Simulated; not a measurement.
# Sm2S4Rb2, r2SCAN +U: a self-consistent calculation at fixed positions

Program: an electronic-structure code (development build), plane waves with its own PAW datasets. The cell is strained, with displaced atoms. It was generated, and needn't be a real material.

## Input

Lengths are in Å, energies in eV and positions fractional. Keys for the starting density, mixing and convergence are left out.

```yaml
crystal:
  lattice:
    - [5.842179, 3.33086, 0.202356]
    - [-2.057432, 3.521454, 0.013001]
    - [0.229307, -2.187609, 7.60742]
  atoms:
    - { symbol: Sm, position: [0.265694, 0.75539, 0.507494], spin: 5.0 }
    - { symbol: Sm, position: [0.758858, 0.266223, 0.504012], spin: -5.0 }
    - { symbol: S, position: [0.119605, 0.358946, 0.703015] }
    - { symbol: S, position: [0.614641, 0.837832, 0.693589] }
    - { symbol: S, position: [0.386783, 0.155278, 0.309053] }
    - { symbol: S, position: [0.895945, 0.641346, 0.294985] }
    - { symbol: Rb, position: [0.997062, 0.021551, 0.003698] }
    - { symbol: Rb, position: [0.496081, 0.496126, 0.999861] }
kpoints:
  mp_grid: { grid: [3, 5, 3], shift: [0.0, 0.0, 0.0] }
magnetization:
  spin_polarized: true
scf:
  occupations: { method: fermi_dirac }
hamiltonian:
  pseudopotentials: { kind: paw }
  xc: r2scan
  hubbard:
    projectors: all-electron-ortho-atomic
    sites: [{ species: Sm, l: f, u_eff: 4.59 }]
basis:
  ecutwfc: 500
```

## Result

- Free energy: -26710.0929 eV per cell, -3338.7616 eV per atom (its zero depends on the PAW datasets)
- Energy extrapolated to zero smearing: -26710.0929 eV per cell
- Valence electrons: 74
- k-points at the start of the run: 23
- Spin: collinear
- Total spin moment of the cell: about 0.0 μB

Electrons near each atom are the smooth valence density's integral over a sphere (radii in Å: Sm 1.40, S 1.32, Rb 1.40). The spheres may overlap, only waves up to 11 Å⁻¹ are summed, and the values aren't ionic charges. The spin moments are the program's own, from other spheres that don't overlap.

| Atom | Electrons | Spin moment, μB |
|---|---|---|
| Sm 1 | 13.63 | 5.00 |
| Sm 2 | 13.59 | -5.01 |
| S 3 | 5.46 | -0.01 |
| S 4 | 5.50 | 0.02 |
| S 5 | 5.46 | -0.02 |
| S 6 | 5.43 | 0.02 |
| Rb 7 | 7.51 | 0.00 |
| Rb 8 | 7.50 | 0.00 |

Long-wave Fourier components of the smooth valence density, as its integral over the cell times exp(-iG·r), in electrons:

| h k l | d, Å | Re | Im |
|---|---|---|---|
| 0 0 1 | 7.638 | -19.7 | 0.83 |
| 1 0 0 | 6.702 | -0.47 | -0.37 |
| 1 0 -1 | 5.273 | 0.69 | 0.59 |
| 1 0 1 | 4.831 | 1.33 | -0.38 |
| 0 1 0 | 3.947 | -1.50 | -0.73 |
| 0 1 -1 | 3.933 | 1.16 | -0.61 |
| 0 0 2 | 3.819 | 19.5 | -1.73 |
| 1 0 -2 | 3.451 | -1.06 | 0.31 |
| 1 -1 0 | 3.450 | -8.44 | 0.90 |
| 1 1 -1 | 3.412 | -8.09 | 1.85 |
| 1 -1 1 | 3.373 | 15.9 | 0.26 |
| 1 1 0 | 3.354 | 15.7 | -2.86 |
| 2 0 0 | 3.351 | -7.10 | 3.20 |
| 1 0 2 | 3.199 | -0.73 | -0.04 |

This state isn't known to be the ground state. An open f shell has many self-consistent states, and a run often ends in a higher one.
